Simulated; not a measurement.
# PrNdGe3Zn6, a composed functional: a self-consistent calculation at fixed positions

Program: an electronic-structure code (development build), plane waves with its own PAW datasets. The cell is a crystal's, with a point defect. It was generated, and needn't be a real material.

## Input

Lengths are in Å, energies in eV and positions fractional. Keys for the starting density, mixing and convergence are left out.

```yaml
crystal:
  lattice:
    - [7.647381, -0.02729, -0.077566]
    - [-3.847324, 6.619845, 0.061251]
    - [-0.041532, 0.013891, 4.169452]
  atoms:
    - { symbol: Pr, position: [0.345308, 0.683124, 0.008621] }
    - { symbol: Nd, position: [0.652083, 0.318934, 0.051043] }
    - { symbol: Ge, position: [0.369172, 0.994539, 0.461404] }
    - { symbol: Ge, position: [0.608963, 0.606884, 0.535534] }
    - { symbol: Ge, position: [0.009237, 0.370095, 0.542711] }
    - { symbol: Zn, position: [0.703102, 0.989993, 0.489818] }
    - { symbol: Zn, position: [0.261478, 0.26745, 0.513074] }
    - { symbol: Zn, position: [0.021171, 0.750803, 0.498898] }
    - { symbol: Zn, position: [0.1507, 0.971114, 0.033746] }
    - { symbol: Zn, position: [0.811268, 0.805187, 0.034285] }
    - { symbol: Zn, position: [0.98086, 0.212078, 0.016767] }
kpoints:
  mp_grid: { grid: [3, 3, 4], shift: [0.5, 0.0, 0.0] }
magnetization:
  spin_polarized: false
scf:
  occupations: { method: fermi_dirac, width: 0.022 }
  lower_state_search: standard
hamiltonian:
  pseudopotentials: { kind: paw }
  xc: { exchange: r2scan, correlation: pbe }
basis:
  ecutwfc: 500
```

## Result

- Free energy: -47148.4715 eV per cell, -4286.2247 eV per atom (its zero depends on the PAW datasets)
- Energy extrapolated to zero smearing: -47148.4440 eV per cell
- Valence electrons: 141
- k-points at the start of the run: 19
- Spin: not polarised

Electrons near each atom are the smooth valence density's integral over a sphere (radii in Å: Pr 1.40, Nd 1.40, Ge 1.40, Zn 1.40). The spheres may overlap, only waves up to 11 Å⁻¹ are summed, and the values aren't ionic charges.

| Atom | Electrons |
|---|---|
| Pr 1 | 10.38 |
| Nd 2 | 11.52 |
| Ge 3 | 13.28 |
| Ge 4 | 13.13 |
| Ge 5 | 13.25 |
| Zn 6 | 11.25 |
| Zn 7 | 11.25 |
| Zn 8 | 11.33 |
| Zn 9 | 11.60 |
| Zn 10 | 11.53 |
| Zn 11 | 11.52 |

Long-wave Fourier components of the smooth valence density, as its integral over the cell times exp(-iG·r), in electrons:

| h k l | d, Å | Re | Im |
|---|---|---|---|
| 1 -1 0 | 6.638 | 8.24 | 0.31 |
| 0 1 0 | 6.606 | 11.8 | 0.62 |
| 1 0 0 | 6.598 | 9.82 | -0.59 |
| 0 0 1 | 4.169 | -16.8 | -5.62 |
| 1 -2 0 | 3.828 | -18.2 | -20.0 |
| 2 -1 0 | 3.823 | -11.2 | 13.7 |
| 1 1 0 | 3.805 | -5.46 | -15.5 |
| 1 -1 -1 | 3.564 | 10.5 | -2.37 |
| 1 0 -1 | 3.547 | 8.43 | 4.16 |
| 0 1 1 | 3.536 | 5.77 | -7.97 |
| 0 1 -1 | 3.515 | 4.04 | 9.30 |
| 1 0 1 | 3.502 | 8.87 | 7.35 |
| 1 -1 1 | 3.498 | -1.77 | 1.17 |
| 2 -2 0 | 3.319 | -11.2 | -5.99 |

This state isn't known to be the ground state.
